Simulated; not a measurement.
# Ga4Pd8, PBE: a self-consistent calculation at fixed positions

Program: an electronic-structure code (development build), plane waves with its own PAW datasets. The cell is a known structure type with other elements put in, at an estimated volume. It was generated, and needn't be a real material.

## Input

Lengths are in Å, energies in eV and positions fractional. Keys for the starting density, mixing and convergence are left out.

```yaml
crystal:
  lattice:
    - [3.010415, 0.0, 0.0]
    - [1.505208, -8.480262, 0.0]
    - [0.0, 0.0, -6.586401]
  atoms:
    - { symbol: Ga, position: [0.291, 0.418, 0.229] }
    - { symbol: Ga, position: [0.709, 0.582, 0.729] }
    - { symbol: Pd, position: [0.321, 0.358, 0.594] }
    - { symbol: Pd, position: [0.679, 0.642, 0.094] }
    - { symbol: Pd, position: [0.465, 0.07, 0.0] }
    - { symbol: Pd, position: [0.535, 0.93, 0.5] }
    - { symbol: Ga, position: [0.061, 0.878, 0.193] }
    - { symbol: Ga, position: [0.939, 0.122, 0.693] }
    - { symbol: Pd, position: [0.171, 0.658, 0.452] }
    - { symbol: Pd, position: [0.829, 0.342, 0.952] }
    - { symbol: Pd, position: [0.088, 0.824, 0.82] }
    - { symbol: Pd, position: [0.912, 0.176, 0.32] }
kpoints:
  mp_grid: { grid: [6, 2, 3], shift: [0.5, 0.0, 0.5] }
magnetization:
  spin_polarized: false
scf:
  occupations: { method: gaussian, width: 0.1181 }
  lower_state_search: "off"
hamiltonian:
  pseudopotentials: { kind: paw }
  xc: pbe
basis:
  ecutwfc: 420
```

## Result

- Free energy: -70920.5710 eV per cell, -5910.0476 eV per atom (its zero depends on the PAW datasets)
- Energy extrapolated to zero smearing: -70920.5535 eV per cell
- Valence electrons: 196
- k-points at the start of the run: 12
- Spin: not polarised

Electrons near each atom are the smooth valence density's integral over a sphere (radii in Å: Ga 1.40, Pd 1.40). The spheres may overlap, only waves up to 11 Å⁻¹ are summed, and the values aren't ionic charges.

| Atom | Electrons |
|---|---|
| Ga 1 | 12.49 |
| Ga 2 | 12.49 |
| Pd 3 | 17.58 |
| Pd 4 | 17.58 |
| Pd 5 | 17.55 |
| Pd 6 | 17.55 |
| Ga 7 | 12.50 |
| Ga 8 | 12.50 |
| Pd 9 | 17.62 |
| Pd 10 | 17.62 |
| Pd 11 | 17.52 |
| Pd 12 | 17.52 |

Long-wave Fourier components of the smooth valence density, as the integral over the cell of the density times exp(-iG·r), in electrons:

| h k l | d, Å | Re | Im |
|---|---|---|---|
| 0 1 0 | 8.480 | 2.40 | 0.00 |
| 0 1 1 | 5.202 | -0.30 | -2.10 |
| 0 1 -1 | 5.202 | 0.30 | -2.10 |
| 0 2 0 | 4.240 | -4.79 | 0.00 |
| 0 2 1 | 3.565 | -5.19 | -0.45 |
| 0 2 -1 | 3.565 | 5.19 | -0.45 |
| 0 0 2 | 3.293 | 6.48 | -7.09 |
| 0 1 2 | 3.070 | 3.77 | 10.1 |
| 0 1 -2 | 3.070 | 3.77 | -10.1 |
| 1 0 0 | 2.964 | 10.2 | 0.00 |
| 1 1 0 | 2.964 | 10.2 | 0.00 |
| 0 3 0 | 2.827 | 13.3 | 0.00 |
| 1 0 1 | 2.703 | -7.11 | 20.0 |
| 1 0 -1 | 2.703 | 7.11 | 20.0 |

This state isn't known to be the ground state.
